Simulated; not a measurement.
# Cu2O4H2, PBE +U: a self-consistent calculation at fixed positions

Program: an electronic-structure code (development build), plane waves with its own PAW datasets. The cell is a known structure type with other elements put in, at an estimated volume. It was generated, and needn't be a real material.

## Input

Lengths are in Å, energies in eV and positions fractional. Keys for the starting density, mixing and convergence are left out.

```yaml
crystal:
  lattice:
    - [4.70625846, 0.0, 0.0]
    - [0.0, 4.21623933, 0.0]
    - [0.0, 0.0, 2.82757013]
  symmetry: { detect: false, time_reversal: true }
  atoms:
    - { symbol: Cu, position: [0.0, 0.27452, 0.0], spin: 1.0 }
    - { symbol: Cu, position: [0.5, 0.72548, 0.5], spin: 1.0 }
    - { symbol: O, position: [0.342, 0.4985, 0.0] }
    - { symbol: O, position: [0.842, 0.5015, 0.5] }
    - { symbol: O, position: [0.64559, 0.99916, 0.0] }
    - { symbol: O, position: [0.14559, 0.00084, 0.5] }
    - { symbol: H, position: [0.527874, 0.18762, 0.0] }
    - { symbol: H, position: [0.027874, 0.81238, 0.5] }
kpoints:
  mp_grid: { grid: [4, 4, 6], shift: [0.5, 0.0, 0.5] }
magnetization:
  spin_polarized: true
scf:
  occupations: { method: fermi_dirac }
  lower_state_search: standard
hamiltonian:
  pseudopotentials: { kind: paw }
  xc: pbe
  hubbard:
    projectors: all-electron-ortho-atomic
    sites: [{ species: Cu, l: d, u_eff: 3.74 }]
basis:
  ecutwfc: 420
```

## Result

- Free energy: -15543.5803 eV per cell, -1942.9475 eV per atom (its zero depends on the PAW datasets)
- Energy extrapolated to zero smearing: -15543.5553 eV per cell
- Valence electrons: 64
- k-points at the start of the run: 48
- Spin: collinear
- Total spin moment of the cell: about 0.0 μB

Electrons near each atom are the smooth valence density's integral over a sphere (radii in Å: Cu 1.40, O 0.95, H 0.66). The spheres may overlap, only waves up to 11 Å⁻¹ are summed, and the values aren't ionic charges. The spin moments are the program's own, from other spheres that don't overlap.

| Atom | Electrons | Spin moment, μB |
|---|---|---|
| Cu 1 | 19.87 | -0.72 |
| Cu 2 | 19.87 | 0.72 |
| O 3 | 5.73 | 0.12 |
| O 4 | 5.73 | -0.12 |
| O 5 | 5.89 | 0.04 |
| O 6 | 5.89 | -0.04 |
| H 7 | 1.09 | 0.00 |
| H 8 | 1.09 | 0.00 |

Long-wave Fourier components of the smooth valence density, as its integral over the cell times exp(-iG·r), in electrons:

| h k l | d, Å | Re | Im |
|---|---|---|---|
| 0 1 0 | 4.216 | -4.44 | 0.00 |
| 1 1 0 | 3.140 | 0.10 | -27.9 |
| 1 -1 0 | 3.140 | -0.10 | 27.9 |
| 1 0 1 | 2.424 | 16.3 | -0.21 |
| 1 0 -1 | 2.424 | 16.3 | -0.21 |
| 2 0 0 | 2.353 | 21.3 | -0.69 |
| 0 1 1 | 2.348 | 0.00 | -25.8 |
| 0 1 -1 | 2.348 | 0.00 | -25.8 |
| 0 2 0 | 2.108 | -9.96 | 0.00 |
| 1 1 1 | 2.101 | -4.33 | 10.6 |
| 1 1 -1 | 2.101 | -4.33 | 10.6 |
| 1 -1 1 | 2.101 | -4.33 | 10.6 |
| 1 -1 -1 | 2.101 | -4.33 | 10.6 |
| 2 1 0 | 2.055 | -2.41 | -11.9 |

This state isn't known to be the ground state.
